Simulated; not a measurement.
# Rh3LaB, r2SCAN: a self-consistent calculation at fixed positions

Program: an electronic-structure code (development build), plane waves with its own PAW datasets. The cell is strained, with displaced atoms. It was generated, and needn't be a real material.

## Input

Lengths are in Å, energies in eV and positions fractional. Keys for the starting density, mixing and convergence are left out.

```yaml
crystal:
  lattice:
    - [4.227874, 0.077902, -0.181243]
    - [0.077902, 4.263984, -0.020649]
    - [-0.181243, -0.020649, 4.365163]
  atoms:
    - { symbol: Rh, position: [0.008981, 0.473758, 0.49259] }
    - { symbol: Rh, position: [0.476678, 0.956965, 0.490755] }
    - { symbol: Rh, position: [0.483373, 0.516147, 0.99448] }
    - { symbol: La, position: [0.98747, 0.007537, 0.002483] }
    - { symbol: B, position: [0.530371, 0.471996, 0.499362] }
kpoints:
  mp_grid: { grid: [4, 4, 4], shift: [0.0, 0.0, 0.5] }
magnetization:
  spin_polarized: false
scf:
  occupations: { method: fermi_dirac }
  lower_state_search: "off"
hamiltonian:
  pseudopotentials: { kind: paw }
  xc: r2scan
basis:
  ecutwfc: 500
```

## Result

- Free energy: -25670.4576 eV per cell, -5134.0915 eV per atom (its zero depends on the PAW datasets)
- Energy extrapolated to zero smearing: -25670.4094 eV per cell
- Valence electrons: 65
- k-points at the start of the run: 32
- Spin: not polarised

Electrons near each atom are the smooth valence density's integral over a sphere (radii in Å: Rh 1.40, La 1.40, B 1.15). The spheres may overlap, only waves up to 11 Å⁻¹ are summed, and the values aren't ionic charges.

| Atom | Electrons |
|---|---|
| Rh 1 | 16.49 |
| Rh 2 | 16.46 |
| Rh 3 | 16.41 |
| La 4 | 8.36 |
| B 5 | 3.20 |

Long-wave Fourier components of the smooth valence density, as its integral over the cell times exp(-iG·r), in electrons:

| h k l | d, Å | Re | Im |
|---|---|---|---|
| 0 0 1 | 4.353 | -8.99 | -1.06 |
| 0 1 0 | 4.262 | -9.22 | 2.10 |
| 1 0 0 | 4.215 | -8.77 | -3.21 |
| 1 0 -1 | 3.164 | -5.41 | 1.47 |
| 0 1 -1 | 3.056 | -5.18 | 0.58 |
| 1 1 0 | 3.052 | -4.42 | -5.51 |
| 0 1 1 | 3.034 | -5.10 | -0.53 |
| 1 -1 0 | 2.944 | -5.45 | 5.80 |
| 1 0 1 | 2.908 | -5.61 | 0.74 |
| 1 1 -1 | 2.581 | 29.2 | 3.74 |
| 1 -1 -1 | 2.502 | 28.2 | -1.75 |
| 1 1 1 | 2.425 | 26.6 | 5.72 |
| 1 -1 1 | 2.380 | 26.6 | 0.55 |
| 0 0 2 | 2.177 | 25.0 | 2.05 |

This state isn't known to be the ground state.
